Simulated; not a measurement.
# NiZn, a composed functional: a self-consistent calculation at fixed positions

Program: an electronic-structure code (development build), plane waves with its own PAW datasets. The cell is a known structure type with other elements put in, at an estimated volume. It was generated, and needn't be a real material.

## Input

Lengths are in Å, energies in eV and positions fractional. Keys for the starting density, mixing and convergence are left out.

```yaml
crystal:
  lattice:
    - [2.870673, 0.0, 0.0]
    - [0.0, 2.870673, 0.0]
    - [0.0, 0.0, 2.870673]
  atoms:
    - { symbol: Ni, position: [0.0, 0.0, 0.0] }
    - { symbol: Zn, position: [0.5, 0.5, 0.5] }
kpoints:
  mp_grid: { grid: [4, 4, 4], shift: [0, 0, 0] }
magnetization:
  spin_polarized: false
scf:
  occupations: { method: gaussian, width: 0.1866 }
hamiltonian:
  pseudopotentials: { kind: paw }
  xc: { exchange: pbe, correlation: pbe, exx: { coeff: 0.088 } }
basis:
  ecutwfc: 420
```

## Result

The hybrid ran on the mesh above. Its free energy and density were then corrected to a 6×6×6 mesh, by adding the change that a PBE run showed between the two meshes.

- Free energy: -9158.4368 eV per cell, -4579.2184 eV per atom (its zero depends on the PAW datasets)
- Valence electrons: 30
- k-points at the start of the run: 10
- Spin: not polarised

Electrons near each atom are the smooth valence density's integral over a sphere (radii in Å: Ni 1.38, Zn 1.40). The spheres may overlap, only waves up to 11 Å⁻¹ are summed, and the values aren't ionic charges.

| Atom | Electrons |
|---|---|
| Ni 1 | 17.72 |
| Zn 2 | 11.56 |

Long-wave Fourier components of the smooth valence density, as its integral over the cell times exp(-iG·r), in electrons:

| h k l | d, Å | Re | Im |
|---|---|---|---|
| 0 0 1 | 2.871 | 5.12 | 0.00 |
| 0 1 0 | 2.871 | 5.12 | 0.00 |
| 1 0 0 | 2.871 | 5.12 | 0.00 |
| 0 1 1 | 2.030 | 17.0 | 0.00 |
| 0 1 -1 | 2.030 | 17.0 | 0.00 |
| 1 0 1 | 2.030 | 17.0 | 0.00 |
| 1 0 -1 | 2.030 | 17.0 | 0.00 |
| 1 1 0 | 2.030 | 17.0 | 0.00 |
| 1 -1 0 | 2.030 | 17.0 | 0.00 |
| 1 1 1 | 1.657 | 3.43 | 0.00 |
| 1 1 -1 | 1.657 | 3.43 | 0.00 |
| 1 -1 1 | 1.657 | 3.43 | 0.00 |
| 1 -1 -1 | 1.657 | 3.43 | 0.00 |
| 0 0 2 | 1.435 | 12.0 | 0.00 |

This state isn't known to be the ground state.
